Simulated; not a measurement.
# Mo2Zn2Te8, RPBE: a self-consistent calculation at fixed positions

Program: an electronic-structure code (development build), plane waves with its own PAW datasets. The cell is disordered. It was generated, and needn't be a real material.

## Input

Lengths are in Å, energies in eV and positions fractional. Keys for the starting density, mixing and convergence are left out.

```yaml
crystal:
  lattice:
    - [6.914623, 0.099095, -0.690074]
    - [1.041693, 7.548098, -0.246764]
    - [1.536572, -1.058637, 7.335834]
  atoms:
    - { symbol: Mo, position: [0.628054, 0.779129, 0.44241] }
    - { symbol: Mo, position: [0.379459, 0.066333, 0.1473] }
    - { symbol: Zn, position: [0.642879, 0.125351, 0.781562] }
    - { symbol: Zn, position: [0.122597, 0.676535, 0.714504] }
    - { symbol: Te, position: [0.136784, 0.013106, 0.533012] }
    - { symbol: Te, position: [0.26009, 0.621474, 0.256342] }
    - { symbol: Te, position: [0.192287, 0.315088, 0.859012] }
    - { symbol: Te, position: [0.860375, 0.035268, 0.202397] }
    - { symbol: Te, position: [0.737635, 0.431222, 0.105104] }
    - { symbol: Te, position: [0.526629, 0.686875, 0.854965] }
    - { symbol: Te, position: [0.478974, 0.36464, 0.507511] }
    - { symbol: Te, position: [0.937523, 0.404231, 0.467737] }
kpoints:
  mp_grid: { grid: [3, 3, 3], shift: [0.0, 0.0, 0.0] }
magnetization:
  spin_polarized: false
scf:
  occupations: { method: gaussian, width: 0.2642 }
  lower_state_search: "off"
hamiltonian:
  pseudopotentials: { kind: paw }
  xc: rpbe
basis:
  ecutwfc: 420
```

## Result

- Free energy: -72475.3085 eV per cell, -6039.6090 eV per atom (its zero depends on the PAW datasets)
- Energy extrapolated to zero smearing: -72475.0125 eV per cell
- Valence electrons: 180
- k-points at the start of the run: 14
- Spin: not polarised

Electrons near each atom are the smooth valence density's integral over a sphere (radii in Å: Mo 1.40, Zn 1.40, Te 1.40). The spheres may overlap, only waves up to 11 Å⁻¹ are summed, and the values aren't ionic charges.

| Atom | Electrons |
|---|---|
| Mo 1 | 12.01 |
| Mo 2 | 12.00 |
| Zn 3 | 10.79 |
| Zn 4 | 10.82 |
| Te 5 | 13.89 |
| Te 6 | 13.86 |
| Te 7 | 13.91 |
| Te 8 | 13.90 |
| Te 9 | 13.88 |
| Te 10 | 13.91 |
| Te 11 | 13.90 |
| Te 12 | 13.92 |

Long-wave Fourier components of the smooth valence density, as its integral over the cell times exp(-iG·r), in electrons:

| h k l | d, Å | Re | Im |
|---|---|---|---|
| 0 1 0 | 7.436 | -11.1 | -9.98 |
| 0 0 1 | 7.431 | -14.0 | -6.32 |
| 1 0 0 | 6.811 | -9.96 | -5.80 |
| 0 1 -1 | 5.737 | 1.24 | 1.23 |
| 1 1 0 | 5.513 | 8.57 | -7.25 |
| 1 0 1 | 5.376 | 0.21 | 0.62 |
| 0 1 1 | 4.878 | 1.79 | -9.10 |
| 1 0 -1 | 4.728 | -21.5 | 8.94 |
| 1 -1 0 | 4.643 | -2.55 | 10.5 |
| 1 1 -1 | 4.460 | 2.05 | 10.2 |
| 1 1 1 | 4.395 | -10.7 | -11.8 |
| 1 -1 1 | 4.319 | -7.40 | 10.4 |
| 0 2 0 | 3.718 | 7.66 | -8.06 |
| 0 0 2 | 3.715 | -3.77 | 1.19 |

This state isn't known to be the ground state.
